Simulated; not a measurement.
# Ho8Sb6, r2SCAN: a self-consistent calculation at fixed positions

Program: an electronic-structure code (development build), plane waves with its own PAW datasets. The cell is disordered. It was generated, and needn't be a real material.

## Input

Lengths are in Å, energies in eV and positions fractional. Keys for the starting density, mixing and convergence are left out.

```yaml
crystal:
  lattice:
    - [7.677206, -0.547951, -0.532648]
    - [1.0637, 7.916856, 0.497287]
    - [0.531971, -0.818954, 6.603024]
  atoms:
    - { symbol: Ho, position: [0.11816, 0.576382, 0.919937] }
    - { symbol: Ho, position: [0.757074, 0.854894, 0.357037] }
    - { symbol: Ho, position: [0.425447, 0.759386, 0.653005] }
    - { symbol: Ho, position: [0.435778, 0.344074, 0.674836] }
    - { symbol: Ho, position: [0.504746, 0.53289, 0.214799] }
    - { symbol: Ho, position: [0.864781, 0.257853, 0.073594] }
    - { symbol: Ho, position: [0.099888, 0.585055, 0.4184] }
    - { symbol: Ho, position: [0.429421, 0.122909, 0.236383] }
    - { symbol: Sb, position: [0.105659, 0.924307, 0.170846] }
    - { symbol: Sb, position: [0.057909, 0.126548, 0.510023] }
    - { symbol: Sb, position: [0.23746, 0.070557, 0.848859] }
    - { symbol: Sb, position: [0.950746, 0.897823, 0.770659] }
    - { symbol: Sb, position: [0.810743, 0.381653, 0.564785] }
    - { symbol: Sb, position: [0.624349, 0.038235, 0.838256] }
kpoints:
  mp_grid: { grid: [3, 3, 3], shift: [0.5, 0.0, 0.5] }
magnetization:
  spin_polarized: false
scf:
  occupations: { method: gaussian, width: 0.0407 }
hamiltonian:
  pseudopotentials: { kind: paw }
  xc: r2scan
basis:
  ecutwfc: 500
```

## Result

- Free energy: -129616.4630 eV per cell, -9258.3188 eV per atom (its zero depends on the PAW datasets)
- Energy extrapolated to zero smearing: -129616.3803 eV per cell
- Valence electrons: 258
- k-points at the start of the run: 14
- Spin: not polarised

Electrons near each atom are the smooth valence density's integral over a sphere (radii in Å: Ho 1.40, Sb 1.40). The spheres may overlap, only waves up to 11 Å⁻¹ are summed, and the values aren't ionic charges.

| Atom | Electrons |
|---|---|
| Ho 1 | 18.96 |
| Ho 2 | 18.95 |
| Ho 3 | 18.98 |
| Ho 4 | 19.00 |
| Ho 5 | 18.90 |
| Ho 6 | 18.90 |
| Ho 7 | 18.98 |
| Ho 8 | 18.97 |
| Sb 9 | 13.39 |
| Sb 10 | 13.33 |
| Sb 11 | 13.45 |
| Sb 12 | 13.38 |
| Sb 13 | 13.21 |
| Sb 14 | 13.33 |

Long-wave Fourier components of the smooth valence density, as its integral over the cell times exp(-iG·r), in electrons:

| h k l | d, Å | Re | Im |
|---|---|---|---|
| 0 1 0 | 7.980 | 10.6 | -5.24 |
| 1 0 0 | 7.700 | 4.57 | -15.1 |
| 0 0 1 | 6.665 | -11.1 | 1.39 |
| 1 1 0 | 5.711 | 15.1 | 19.2 |
| 1 -1 0 | 5.385 | -4.63 | -0.14 |
| 0 1 -1 | 5.248 | 10.7 | -17.9 |
| 1 0 1 | 5.097 | 20.4 | -7.07 |
| 0 1 1 | 4.993 | 13.7 | -8.96 |
| 1 0 -1 | 4.984 | -7.31 | -3.12 |
| 1 1 -1 | 4.379 | 11.8 | 0.26 |
| 1 1 1 | 4.296 | 5.48 | 7.11 |
| 1 -1 1 | 4.295 | -23.3 | -17.1 |
| 1 -1 -1 | 4.090 | -10.6 | 2.31 |
| 0 2 0 | 3.990 | 16.8 | -9.89 |

This state isn't known to be the ground state.
